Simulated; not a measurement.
# LiRb2F6Ga, r2SCAN with spin-orbit coupling: a self-consistent calculation at fixed positions

Program: an electronic-structure code (development build), plane waves with its own PAW datasets. The cell is a known structure type with other elements put in, then strained and with its atoms displaced. It was generated, and needn't be a real material.

## Input

Lengths are in Å, energies in eV and positions fractional. Keys for the starting density, mixing and convergence are left out.

```yaml
crystal:
  lattice:
    - [3.085161, 5.333671, -0.078457]
    - [-3.056003, 5.316837, -0.082719]
    - [0.003468, -0.075736, 5.009597]
  atoms:
    - { symbol: Li, position: [0.997658, 0.010709, 0.497296] }
    - { symbol: Rb, position: [0.327291, 0.324384, 0.267742] }
    - { symbol: Rb, position: [0.657744, 0.677585, 0.723715] }
    - { symbol: F, position: [0.135542, 0.130978, 0.773356] }
    - { symbol: F, position: [0.712035, 0.147263, 0.756399] }
    - { symbol: F, position: [0.14444, 0.723124, 0.77201] }
    - { symbol: F, position: [0.275256, 0.872662, 0.237283] }
    - { symbol: F, position: [0.864261, 0.861768, 0.245788] }
    - { symbol: F, position: [0.867223, 0.282363, 0.244093] }
    - { symbol: Ga, position: [0.989646, 0.008185, 0.004999] }
kpoints:
  mp_grid: { grid: [4, 4, 4], shift: [0.5, 0.5, 0.5] }
magnetization:
  noncollinear: true
  spin_orbit: true
scf:
  occupations: { method: methfessel_paxton, width: 0.1613 }
hamiltonian:
  pseudopotentials: { kind: paw_fr }
  xc: r2scan
basis:
  ecutwfc: 500
```

## Result

- Free energy: -15412.1576 eV per cell, -1541.2158 eV per atom (its zero depends on the PAW datasets)
- Energy extrapolated to zero smearing: -15412.1576 eV per cell
- Valence electrons: 76
- k-points at the start of the run: 32
- Spin: spinor wavefunctions, with every site's spin moment under 0.01 μB

Electrons near each atom are the smooth valence density's integral over a sphere (radii in Å: Li 1.40, Rb 1.40, F 0.96, Ga 1.40). The spheres may overlap, only waves up to 11 Å⁻¹ are summed, and the values aren't ionic charges.

| Atom | Electrons |
|---|---|
| Li 1 | 3.99 |
| Rb 2 | 7.44 |
| Rb 3 | 7.45 |
| F 4 | 6.77 |
| F 5 | 6.75 |
| F 6 | 6.75 |
| F 7 | 6.76 |
| F 8 | 6.75 |
| F 9 | 6.77 |
| Ga 10 | 13.36 |

Long-wave Fourier components of the smooth valence density, as its integral over the cell times exp(-iG·r), in electrons:

| h k l | d, Å | Re | Im |
|---|---|---|---|
| 1 0 0 | 5.332 | 21.2 | -0.01 |
| 1 1 0 | 5.323 | 20.9 | -0.95 |
| 0 1 0 | 5.307 | 22.3 | -0.96 |
| 0 0 1 | 5.008 | 9.79 | -0.53 |
| 1 1 -1 | 3.704 | 7.77 | -1.00 |
| 1 0 -1 | 3.676 | 12.0 | 0.72 |
| 0 1 -1 | 3.672 | 12.2 | 0.08 |
| 1 0 1 | 3.626 | 7.24 | -2.49 |
| 0 1 1 | 3.613 | 6.46 | -0.84 |
| 1 1 1 | 3.594 | 11.0 | 1.01 |
| 2 1 0 | 3.080 | 11.3 | -0.03 |
| 1 -1 0 | 3.071 | 11.1 | 0.59 |
| 1 2 0 | 3.065 | 11.5 | -0.96 |
| 2 0 0 | 2.666 | -5.94 | 0.19 |

This state isn't known to be the ground state.
